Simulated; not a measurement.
# Tm2Se2, PBE +U: a self-consistent calculation at fixed positions

Program: an electronic-structure code (development build), plane waves with its own PAW datasets. The cell is a known structure type with other elements put in, at an estimated volume. It was generated, and needn't be a real material.

## Input

Lengths are in Å, energies in eV and positions fractional. Keys for the starting density, mixing and convergence are left out.

```yaml
crystal:
  lattice:
    - [6.0543076, 3.0271538, 3.0271538]
    - [3.0271538, 6.0543076, 3.0271538]
    - [3.0271538, 3.0271538, 6.0543076]
  atoms:
    - { symbol: Tm, position: [0.0, 0.0, 0.0], spin: 2.0 }
    - { symbol: Tm, position: [0.5, 0.5, 0.5], spin: 2.0 }
    - { symbol: Se, position: [0.25, 0.25, 0.25] }
    - { symbol: Se, position: [0.75, 0.75, 0.75] }
kpoints:
  mp_grid: { grid: [5, 5, 5], shift: [0.0, 0.0, 0.0] }
magnetization:
  spin_polarized: true
scf:
  occupations: { method: fermi_dirac, width: 0.0398 }
hamiltonian:
  pseudopotentials: { kind: paw }
  xc: pbe
  hubbard:
    sites: [{ species: Tm, l: f, u_eff: 4.83 }]
    projectors: all-electron-ortho-atomic
basis:
  ecutwfc: 420
```

## Result

- Free energy: -36768.3150 eV per cell, -9192.0787 eV per atom (its zero depends on the PAW datasets)
- Energy extrapolated to zero smearing: -36768.3150 eV per cell
- Valence electrons: 78
- k-points at the start of the run: 63 (the crystal's symmetry wasn't imposed)
- Spin: collinear
- Total spin moment of the cell: about 2.0 μB

Electrons near each atom are the smooth valence density's integral over a sphere (radii in Å: Tm 1.40, Se 1.40). The spheres may overlap, only waves up to 11 Å⁻¹ are summed, and the values aren't ionic charges. The spin moments are the program's own, from other spheres that don't overlap.

| Atom | Electrons | Spin moment, μB |
|---|---|---|
| Tm 1 | 20.87 | 1.01 |
| Tm 2 | 20.87 | 1.01 |
| Se 3 | 15.10 | -0.01 |
| Se 4 | 15.10 | -0.01 |

Long-wave Fourier components of the smooth valence density, as its integral over the cell times exp(-iG·r), in electrons:

| h k l | d, Å | Re | Im |
|---|---|---|---|
| 1 0 1 | 3.495 | 10.3 | 0.00 |
| 0 1 1 | 3.495 | 10.3 | 0.00 |
| 1 1 0 | 3.495 | 10.3 | 0.00 |
| 2 2 2 | 3.495 | 10.3 | 0.00 |
| 1 1 2 | 3.027 | 54.0 | 0.00 |
| 1 2 1 | 3.027 | 54.0 | 0.00 |
| 2 1 1 | 3.027 | 54.0 | 0.00 |
| 1 -1 0 | 2.140 | 41.6 | 0.00 |
| 3 3 2 | 2.140 | 41.6 | 0.00 |
| 0 1 -1 | 2.140 | 41.6 | 0.00 |
| 1 0 -1 | 2.140 | 41.6 | 0.00 |
| 2 3 3 | 2.140 | 41.6 | 0.00 |
| 3 2 3 | 2.140 | 41.6 | 0.00 |
| 1 1 -1 | 1.847 | -0.03 | 0.00 |

This state isn't known to be the ground state. An open f shell has many self-consistent states, and a run often ends in a higher one.
